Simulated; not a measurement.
# Ho4Sn2S10, PBE: a self-consistent calculation at fixed positions

Program: an electronic-structure code (development build), plane waves with its own PAW datasets. The cell is a known structure type with other elements put in, then strained and with its atoms displaced. It was generated, and needn't be a real material.

## Input

Lengths are in Å, energies in eV and positions fractional. Keys for the starting density, mixing and convergence are left out.

```yaml
crystal:
  lattice:
    - [7.828477, 0.031965, -0.039234]
    - [0.045844, 11.055214, 0.086476]
    - [-0.0198, 0.030429, 3.904099]
  atoms:
    - { symbol: Ho, position: [0.409586, 0.183616, 0.477128] }
    - { symbol: Ho, position: [0.62174, 0.857627, 0.466185] }
    - { symbol: Ho, position: [0.94357, 0.344779, 0.496653] }
    - { symbol: Ho, position: [0.081199, 0.667188, 0.478916] }
    - { symbol: Sn, position: [0.002868, 0.993977, 0.005367] }
    - { symbol: Sn, position: [0.502134, 0.499578, 0.001958] }
    - { symbol: S, position: [0.784558, 0.082991, 0.524316] }
    - { symbol: S, position: [0.150219, 0.912489, 0.471468] }
    - { symbol: S, position: [0.320712, 0.434814, 0.514492] }
    - { symbol: S, position: [0.670731, 0.571915, 0.523167] }
    - { symbol: S, position: [0.158529, 0.20475, 0.00693] }
    - { symbol: S, position: [0.839146, 0.820579, 0.952414] }
    - { symbol: S, position: [0.625964, 0.29359, 0.017117] }
    - { symbol: S, position: [0.379166, 0.698984, 0.006876] }
    - { symbol: S, position: [0.519865, 0.986598, 0.994965] }
    - { symbol: S, position: [0.011307, 0.481181, 0.011699] }
kpoints:
  mp_grid: { grid: [3, 2, 5], shift: [0.0, 0.5, 0.0] }
magnetization:
  spin_polarized: false
scf:
  occupations: { method: fermi_dirac }
  lower_state_search: "off"
hamiltonian:
  pseudopotentials: { kind: paw }
  xc: pbe
basis:
  ecutwfc: 420
```

## Result

- Free energy: -66354.4204 eV per cell, -4147.1513 eV per atom (its zero depends on the PAW datasets)
- Energy extrapolated to zero smearing: -66353.0480 eV per cell
- Valence electrons: 172
- k-points at the start of the run: 15
- Spin: not polarised

Electrons near each atom are the smooth valence density's integral over a sphere (radii in Å: Ho 1.40, Sn 1.40, S 1.32). The spheres may overlap, only waves up to 11 Å⁻¹ are summed, and the values aren't ionic charges.

| Atom | Electrons |
|---|---|
| Ho 1 | 18.86 |
| Ho 2 | 19.08 |
| Ho 3 | 18.94 |
| Ho 4 | 18.80 |
| Sn 5 | 12.40 |
| Sn 6 | 12.45 |
| S 7 | 5.24 |
| S 8 | 5.45 |
| S 9 | 5.39 |
| S 10 | 5.35 |
| S 11 | 5.36 |
| S 12 | 5.54 |
| S 13 | 5.34 |
| S 14 | 5.32 |
| S 15 | 5.37 |
| S 16 | 5.44 |

Long-wave Fourier components of the smooth valence density, as its integral over the cell times exp(-iG·r), in electrons:

| h k l | d, Å | Re | Im |
|---|---|---|---|
| 0 1 0 | 11.054 | -0.39 | -1.67 |
| 1 0 0 | 7.828 | 2.24 | 1.45 |
| 1 1 0 | 6.414 | -13.2 | 10.7 |
| 1 -1 0 | 6.363 | -0.50 | 3.81 |
| 0 2 0 | 5.527 | -3.45 | 8.93 |
| 1 2 0 | 4.533 | -26.6 | 10.7 |
| 1 -2 0 | 4.497 | 25.8 | 2.35 |
| 2 0 0 | 3.914 | 42.4 | -8.92 |
| 0 0 1 | 3.904 | -35.2 | -7.49 |
| 2 1 0 | 3.699 | 27.6 | -11.3 |
| 0 1 1 | 3.699 | 2.53 | -0.56 |
| 0 3 0 | 3.685 | -0.79 | 10.9 |
| 2 -1 0 | 3.680 | -44.9 | 2.02 |
| 0 1 -1 | 3.663 | 0.21 | 3.11 |

This state isn't known to be the ground state.
